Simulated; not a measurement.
# Mn2Co2F10, PBE +U: a self-consistent calculation at fixed positions

Program: an electronic-structure code (development build), plane waves with its own PAW datasets. The cell is a known structure type with other elements put in, at an estimated volume. It was generated, and needn't be a real material.

## Input

Lengths are in Å, energies in eV and positions fractional. Keys for the starting density, mixing and convergence are left out.

```yaml
crystal:
  lattice:
    - [4.386569, 3.116069, 0.0]
    - [4.386569, -3.116069, 0.0]
    - [3.143262, 0.0, -6.601845]
  atoms:
    - { symbol: Mn, position: [0.0, 0.0, 0.0], spin: 4.5 }
    - { symbol: Mn, position: [0.0, 0.0, 0.5], spin: -4.5 }
    - { symbol: Co, position: [0.4993, 0.5007, 0.75], spin: 3.0 }
    - { symbol: Co, position: [0.5007, 0.4993, 0.25], spin: -3.0 }
    - { symbol: F, position: [0.9203, 0.0797, 0.75] }
    - { symbol: F, position: [0.0797, 0.9203, 0.25] }
    - { symbol: F, position: [0.718, 0.313, 0.0334] }
    - { symbol: F, position: [0.687, 0.282, 0.4666] }
    - { symbol: F, position: [0.282, 0.687, 0.9666] }
    - { symbol: F, position: [0.313, 0.718, 0.5334] }
    - { symbol: F, position: [0.2727, 0.2067, 0.8765] }
    - { symbol: F, position: [0.7933, 0.7273, 0.6235] }
    - { symbol: F, position: [0.7273, 0.7933, 0.1235] }
    - { symbol: F, position: [0.2067, 0.2727, 0.3765] }
kpoints:
  mp_grid: { grid: [4, 4, 3], shift: [0.5, 0.5, 0.0] }
magnetization:
  spin_polarized: true
scf:
  occupations: { method: fermi_dirac, width: 0.0112 }
hamiltonian:
  pseudopotentials: { kind: paw }
  xc: pbe
  hubbard:
    sites:
      - { species: Co, l: d, u_eff: 6.43 }
      - { species: Mn, l: d, u_eff: 4.53 }
    projectors: all-electron-ortho-atomic
basis:
  ecutwfc: 420
```

## Result

- Free energy: -26128.7014 eV per cell, -1866.3358 eV per atom (its zero depends on the PAW datasets)
- Energy extrapolated to zero smearing: -26128.7014 eV per cell
- Valence electrons: 134
- k-points at the start of the run: 24
- Spin: collinear
- Total spin moment of the cell: about 0.0 μB

Electrons near each atom are the smooth valence density's integral over a sphere (radii in Å: Mn 1.40, Co 1.39, F 0.96). The spheres may overlap, only waves up to 11 Å⁻¹ are summed, and the values aren't ionic charges. The spin moments are the program's own, from other spheres that don't overlap.

| Atom | Electrons | Spin moment, μB |
|---|---|---|
| Mn 1 | 15.37 | 3.29 |
| Mn 2 | 15.37 | -3.29 |
| Co 3 | 16.04 | 2.62 |
| Co 4 | 16.04 | -2.62 |
| F 5 | 6.82 | 0.00 |
| F 6 | 6.82 | 0.00 |
| F 7 | 6.76 | -0.01 |
| F 8 | 6.76 | -0.02 |
| F 9 | 6.76 | 0.02 |
| F 10 | 6.76 | 0.01 |
| F 11 | 6.72 | 0.01 |
| F 12 | 6.72 | 0.02 |
| F 13 | 6.72 | -0.02 |
| F 14 | 6.72 | -0.01 |

Long-wave Fourier components of the smooth valence density, as its integral over the cell times exp(-iG·r), in electrons:

| h k l | d, Å | Re | Im |
|---|---|---|---|
| 0 1 0 | 4.898 | 1.15 | 0.00 |
| 1 0 0 | 4.898 | 1.15 | 0.00 |
| 0 1 1 | 4.556 | 2.15 | 0.00 |
| 1 0 1 | 4.556 | -2.15 | 0.00 |
| 1 1 0 | 3.961 | 62.3 | 0.00 |
| 0 1 -1 | 3.512 | 0.69 | -0.02 |
| 1 0 -1 | 3.512 | -0.69 | 0.02 |
| 1 1 2 | 3.338 | 5.39 | 0.00 |
| 0 0 2 | 3.301 | 5.44 | 0.00 |
| 0 1 2 | 3.153 | 52.2 | 0.00 |
| 1 0 2 | 3.153 | 52.2 | 0.00 |
| 1 -1 0 | 3.116 | 53.8 | 0.00 |
| 1 -1 1 | 2.818 | -5.80 | -0.01 |
| 1 -1 -1 | 2.818 | 5.80 | -0.01 |

This state isn't known to be the ground state.
